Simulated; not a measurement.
# Mg2Co2AlC, a composed functional: a self-consistent calculation at fixed positions

Program: an electronic-structure code (development build), plane waves with its own PAW datasets. The cell is a known structure type with other elements put in, at an estimated volume. It was generated, and needn't be a real material.

## Input

Lengths are in Å, energies in eV and positions fractional. Keys for the starting density, mixing and convergence are left out.

```yaml
crystal:
  lattice:
    - [-1.849201, 2.745908, 3.949227]
    - [3.698403, 0.0, 0.0]
    - [1.849201, 2.745908, -3.949227]
  atoms:
    - { symbol: Mg, position: [0.19023, 0.69023, 0.80977] }
    - { symbol: Mg, position: [0.80977, 0.30977, 0.19023] }
    - { symbol: Co, position: [0.292, 0.0, 0.292] }
    - { symbol: Co, position: [0.708, 0.0, 0.708] }
    - { symbol: Al, position: [0.5, 0.5, 0.5] }
    - { symbol: C, position: [0.0, 0.0, 0.0] }
kpoints:
  mp_grid: { grid: [4, 5, 4], shift: [0.5, 0.5, 0.5] }
magnetization:
  spin_polarized: false
scf:
  occupations: { method: fermi_dirac }
  lower_state_search: "off"
hamiltonian:
  pseudopotentials: { kind: paw }
  xc: { exchange: { rpbe: 0.75, rpw86: 0.25 }, correlation: lyp }
basis:
  ecutwfc: 420
```

## Result

- Free energy: -14926.7260 eV per cell, -2487.7877 eV per atom (its zero depends on the PAW datasets)
- Energy extrapolated to zero smearing: -14926.6831 eV per cell
- Valence electrons: 61
- k-points at the start of the run: 26
- Spin: not polarised

Electrons near each atom are the smooth valence density's integral over a sphere (radii in Å: Mg 1.40, Co 1.39, Al 1.40, C 1.06). The spheres may overlap, only waves up to 11 Å⁻¹ are summed, and the values aren't ionic charges.

| Atom | Electrons |
|---|---|
| Mg 1 | 9.01 |
| Mg 2 | 9.01 |
| Co 3 | 17.94 |
| Co 4 | 17.94 |
| Al 5 | 3.03 |
| C 6 | 4.59 |

Long-wave Fourier components of the smooth valence density, as its integral over the cell times exp(-iG·r), in electrons:

| h k l | d, Å | Re | Im |
|---|---|---|---|
| 1 0 -1 | 3.949 | 21.1 | 0.00 |
| 0 1 0 | 3.349 | 23.1 | 0.00 |
| 1 -1 -1 | 3.349 | 23.1 | 0.00 |
| 0 1 1 | 3.068 | -18.0 | 0.00 |
| 1 -1 0 | 3.068 | -18.0 | 0.00 |
| 1 0 1 | 2.746 | -4.78 | 0.00 |
| 0 1 -1 | 2.423 | 5.58 | 0.00 |
| 1 1 0 | 2.423 | 5.58 | 0.00 |
| 1 -1 -2 | 2.423 | 5.58 | 0.00 |
| 2 -1 -1 | 2.423 | 5.58 | 0.00 |
| 1 0 -2 | 2.374 | -15.5 | 0.00 |
| 2 0 -1 | 2.374 | -15.5 | 0.00 |
| 0 0 2 | 2.255 | -25.6 | 0.00 |
| 2 0 0 | 2.255 | -25.6 | 0.00 |

This state isn't known to be the ground state.
